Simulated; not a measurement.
# B2Te2Al, r2SCANh: a self-consistent calculation at fixed positions

Program: an electronic-structure code (development build), plane waves with its own PAW datasets. The cell is a known structure type with other elements put in, at an estimated volume. It was generated, and needn't be a real material.

## Input

Lengths are in Å, energies in eV and positions fractional. Keys for the starting density, mixing and convergence are left out.

```yaml
crystal:
  lattice:
    - [0.0, 0.0, 3.996325]
    - [4.248898, -2.849038, 1.998163]
    - [4.248898, 2.849038, -1.998163]
  atoms:
    - { symbol: B, position: [0.79, 0.71, 0.29] }
    - { symbol: B, position: [0.21, 0.29, 0.71] }
    - { symbol: Te, position: [0.5, 0.71218, 0.71218] }
    - { symbol: Te, position: [0.5, 0.28782, 0.28782] }
    - { symbol: Al, position: [0.0, 0.0, 0.0] }
kpoints:
  mp_grid: { grid: [4, 2, 2], shift: [0, 0, 0] }
magnetization:
  spin_polarized: false
scf:
  occupations: { method: cold, width: 0.0155 }
hamiltonian:
  pseudopotentials: { kind: paw }
  xc: r2scanh
basis:
  ecutwfc: 500
```

## Result

The hybrid ran on the mesh above. Its free energy and density were then corrected to a 6×4×4 mesh, by adding the change that an r2SCAN run showed between the two meshes.

- Free energy: -14836.0153 eV per cell, -2967.2031 eV per atom (its zero depends on the PAW datasets)
- Valence electrons: 41
- k-points at the start of the run: 9
- Spin: not polarised

Electrons near each atom are the smooth valence density's integral over a sphere (radii in Å: B 1.15, Te 1.40, Al 1.40). The spheres may overlap, only waves up to 11 Å⁻¹ are summed, and the values aren't ionic charges.

| Atom | Electrons |
|---|---|
| B 1 | 2.17 |
| B 2 | 2.17 |
| Te 3 | 13.93 |
| Te 4 | 13.93 |
| Al 5 | 1.75 |

Long-wave Fourier components of the smooth valence density, as its integral over the cell times exp(-iG·r), in electrons:

| h k l | d, Å | Re | Im |
|---|---|---|---|
| 0 1 0 | 4.733 | -5.45 | 0.00 |
| 0 0 1 | 4.733 | -5.45 | 0.00 |
| 0 1 1 | 4.249 | -16.0 | 0.00 |
| 1 0 -1 | 3.616 | 2.60 | 0.00 |
| 1 1 0 | 3.616 | 2.60 | 0.00 |
| 1 0 0 | 3.272 | -18.8 | 0.00 |
| 1 1 -1 | 3.272 | -18.8 | 0.00 |
| 0 1 -1 | 2.849 | 16.1 | 0.00 |
| 1 2 0 | 2.592 | 15.0 | 0.00 |
| 1 0 -2 | 2.592 | 15.0 | 0.00 |
| 1 1 1 | 2.592 | 15.0 | 0.00 |
| 1 -1 -1 | 2.592 | 15.0 | 0.00 |
| 0 1 2 | 2.537 | 10.1 | 0.00 |
| 0 2 1 | 2.537 | 10.1 | 0.00 |

This state isn't known to be the ground state.
